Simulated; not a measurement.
# S2Au3Cs, PBE: a self-consistent calculation at fixed positions

Program: an electronic-structure code (development build), plane waves with its own PAW datasets. The cell is strained, with displaced atoms. It was generated, and needn't be a real material.

## Input

Lengths are in Å, energies in eV and positions fractional. Keys for the starting density, mixing and convergence are left out.

```yaml
crystal:
  lattice:
    - [6.029214, -0.004329, 0.000518]
    - [-3.018356, 5.215494, 0.000657]
    - [0.000425, 0.000867, 4.948778]
  atoms:
    - { symbol: S, position: [0.67318, 0.356507, 0.306864] }
    - { symbol: S, position: [0.339873, 0.67936, 0.703536] }
    - { symbol: Au, position: [0.524524, 0.982945, 0.016246] }
    - { symbol: Au, position: [0.006882, 0.482641, 0.059583] }
    - { symbol: Au, position: [0.446387, 0.451376, 0.975493] }
    - { symbol: Cs, position: [0.013393, 0.011382, 0.515018] }
kpoints:
  mp_grid: { grid: [4, 4, 4], shift: [0.5, 0.5, 0.5] }
magnetization:
  spin_polarized: false
scf:
  occupations: { method: fermi_dirac }
  lower_state_search: "off"
hamiltonian:
  pseudopotentials: { kind: paw }
  xc: pbe
basis:
  ecutwfc: 420
```

## Result

- Free energy: -46924.8470 eV per cell, -7820.8078 eV per atom (its zero depends on the PAW datasets)
- Energy extrapolated to zero smearing: -46924.8470 eV per cell
- Valence electrons: 78
- k-points at the start of the run: 32
- Spin: not polarised

Electrons near each atom are the smooth valence density's integral over a sphere (radii in Å: S 1.32, Au 1.40, Cs 1.40). The spheres may overlap, only waves up to 11 Å⁻¹ are summed, and the values aren't ionic charges.

| Atom | Electrons |
|---|---|
| S 1 | 5.66 |
| S 2 | 5.65 |
| Au 3 | 17.99 |
| Au 4 | 18.07 |
| Au 5 | 18.03 |
| Cs 6 | 6.70 |

Long-wave Fourier components of the smooth valence density, as the integral over the cell of the density times exp(-iG·r), in electrons:

| h k l | d, Å | Re | Im |
|---|---|---|---|
| 1 -1 0 | 5.223 | -13.6 | 6.68 |
| 1 0 0 | 5.216 | -13.6 | -3.84 |
| 0 1 0 | 5.213 | -14.1 | -4.74 |
| 0 0 1 | 4.949 | 37.2 | -4.29 |
| 1 -1 -1 | 3.592 | -10.5 | -2.08 |
| 1 -1 1 | 3.592 | -19.5 | 14.2 |
| 1 0 1 | 3.591 | -10.0 | -8.15 |
| 0 1 1 | 3.590 | -19.7 | -1.08 |
| 1 0 -1 | 3.590 | -22.3 | 2.63 |
| 0 1 -1 | 3.589 | -9.57 | -6.13 |
| 2 -1 0 | 3.015 | -3.61 | -6.85 |
| 1 -2 0 | 3.013 | -2.87 | 5.53 |
| 1 1 0 | 3.009 | -6.00 | 5.53 |
| 2 -2 0 | 2.611 | 28.8 | -7.78 |

This state isn't known to be the ground state.
